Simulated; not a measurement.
# SiSbNi2Ce, PBE: a self-consistent calculation at fixed positions

Program: an electronic-structure code (development build), plane waves with its own PAW datasets. The cell is a crystal's, with a point defect. It was generated, and needn't be a real material.

## Input

Lengths are in Å, energies in eV and positions fractional. Keys for the starting density, mixing and convergence are left out.

```yaml
crystal:
  lattice:
    - [0.068734, 4.275018, 0.038943]
    - [4.393785, 0.068734, 0.062802]
    - [2.154908, 2.124532, -5.164302]
  atoms:
    - { symbol: Si, position: [0.393225, 0.419072, 0.249612] }
    - { symbol: Sb, position: [0.631414, 0.662821, 0.733079] }
    - { symbol: Ni, position: [0.732393, 0.225135, 0.547862] }
    - { symbol: Ni, position: [0.277071, 0.759223, 0.447903] }
    - { symbol: Ce, position: [0.021065, 0.03918, 0.970861] }
kpoints:
  mp_grid: { grid: [5, 5, 4], shift: [0.0, 0.0, 0.5] }
magnetization:
  spin_polarized: false
scf:
  occupations: { method: fermi_dirac }
  lower_state_search: "off"
hamiltonian:
  pseudopotentials: { kind: paw }
  xc: pbe
basis:
  ecutwfc: 420
```

## Result

- Free energy: -25377.6955 eV per cell, -5075.5391 eV per atom (its zero depends on the PAW datasets)
- Energy extrapolated to zero smearing: -25377.5685 eV per cell
- Valence electrons: 67
- k-points at the start of the run: 50
- Spin: not polarised

Electrons near each atom are the smooth valence density's integral over a sphere (radii in Å: Si 1.40, Sb 1.40, Ni 1.38, Ce 1.40). The spheres may overlap, only waves up to 11 Å⁻¹ are summed, and the values aren't ionic charges.

| Atom | Electrons |
|---|---|
| Si 1 | 3.38 |
| Sb 2 | 13.44 |
| Ni 3 | 17.77 |
| Ni 4 | 17.71 |
| Ce 5 | 9.27 |

Long-wave Fourier components of the smooth valence density, as its integral over the cell times exp(-iG·r), in electrons:

| h k l | d, Å | Re | Im |
|---|---|---|---|
| 0 0 1 | 5.213 | -24.0 | 10.7 |
| 0 1 0 | 4.088 | 2.47 | 6.86 |
| 0 1 1 | 4.006 | 3.45 | -4.89 |
| 1 0 0 | 3.978 | -6.54 | 5.97 |
| 1 0 1 | 3.930 | -6.96 | -6.15 |
| 1 1 1 | 3.111 | -12.9 | -3.90 |
| 1 -1 0 | 3.015 | -13.0 | 4.64 |
| 0 1 -1 | 2.764 | 0.67 | 0.79 |
| 1 0 -1 | 2.720 | 22.0 | 2.61 |
| 1 1 0 | 2.711 | 26.6 | -7.98 |
| 0 1 2 | 2.688 | -3.02 | -6.05 |
| 1 0 2 | 2.673 | 22.7 | -3.37 |
| 1 1 2 | 2.634 | 27.3 | 8.38 |
| 1 -1 1 | 2.618 | 25.3 | 6.24 |

This state isn't known to be the ground state.
